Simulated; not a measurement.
# Ag3SI, CAM-B3LYP: a self-consistent calculation at fixed positions

Program: an electronic-structure code (development build), plane waves with its own PAW datasets. The cell matches entry 1510007 of the Crystallography Open Database, at 0.984 times its volume per atom.

## Input

Lengths are in Å, energies in eV and positions fractional. Keys for the starting density, mixing and convergence are left out.

```yaml
crystal:
  lattice:
    - [4.84038633, 0.0, 0.0]
    - [0.0, 4.84038633, 0.0]
    - [0.0, 0.0, 4.84038633]
  atoms:
    - { symbol: Ag, position: [0.53, 0.8895, 0.0175] }
    - { symbol: Ag, position: [0.0175, 0.53, 0.8895] }
    - { symbol: Ag, position: [0.8895, 0.0175, 0.53] }
    - { symbol: S, position: [0.0319, 0.0319, 0.0319] }
    - { symbol: I, position: [0.5, 0.5, 0.5] }
kpoints:
  mp_grid: { grid: [2, 2, 2], shift: [0, 0, 0] }
magnetization:
  spin_polarized: false
scf:
  occupations: { method: fermi_dirac }
hamiltonian:
  pseudopotentials: { kind: paw }
  xc: cam_b3lyp
basis:
  ecutwfc: 420
```

## Result

The hybrid ran on the mesh above. Its free energy and density were then corrected to a 4×4×4 mesh, by adding the change that a BLYP run showed between the two meshes.

- Free energy: -31272.4477 eV per cell, -6254.4895 eV per atom (its zero depends on the PAW datasets)
- Valence electrons: 80
- k-points at the start of the run: 4
- Spin: not polarised

Electrons near each atom are the smooth valence density's integral over a sphere (radii in Å: Ag 1.40, S 1.32, I 1.40). The spheres may overlap, only waves up to 11 Å⁻¹ are summed, and the values aren't ionic charges.

| Atom | Electrons |
|---|---|
| Ag 1 | 18.05 |
| Ag 2 | 18.05 |
| Ag 3 | 18.05 |
| S 4 | 5.49 |
| I 5 | 15.16 |

Long-wave Fourier components of the smooth valence density, as its integral over the cell times exp(-iG·r), in electrons:

| h k l | d, Å | Re | Im |
|---|---|---|---|
| 0 0 1 | 4.840 | 3.19 | 10.6 |
| 0 1 0 | 4.840 | 3.19 | 10.6 |
| 1 0 0 | 4.840 | 3.19 | 10.6 |
| 0 1 1 | 3.423 | 0.48 | 3.71 |
| 0 1 -1 | 3.423 | 1.55 | 19.5 |
| 1 0 1 | 3.423 | 0.48 | 3.71 |
| 1 0 -1 | 3.423 | 1.55 | -19.5 |
| 1 1 0 | 3.423 | 0.48 | 3.71 |
| 1 -1 0 | 3.423 | 1.55 | 19.5 |
| 1 1 1 | 2.795 | -40.9 | -15.2 |
| 1 1 -1 | 2.795 | -32.2 | -5.72 |
| 1 -1 1 | 2.795 | -32.2 | -5.72 |
| 1 -1 -1 | 2.795 | -32.2 | 5.72 |
| 0 0 2 | 2.420 | 31.7 | 3.55 |

This state isn't known to be the ground state.
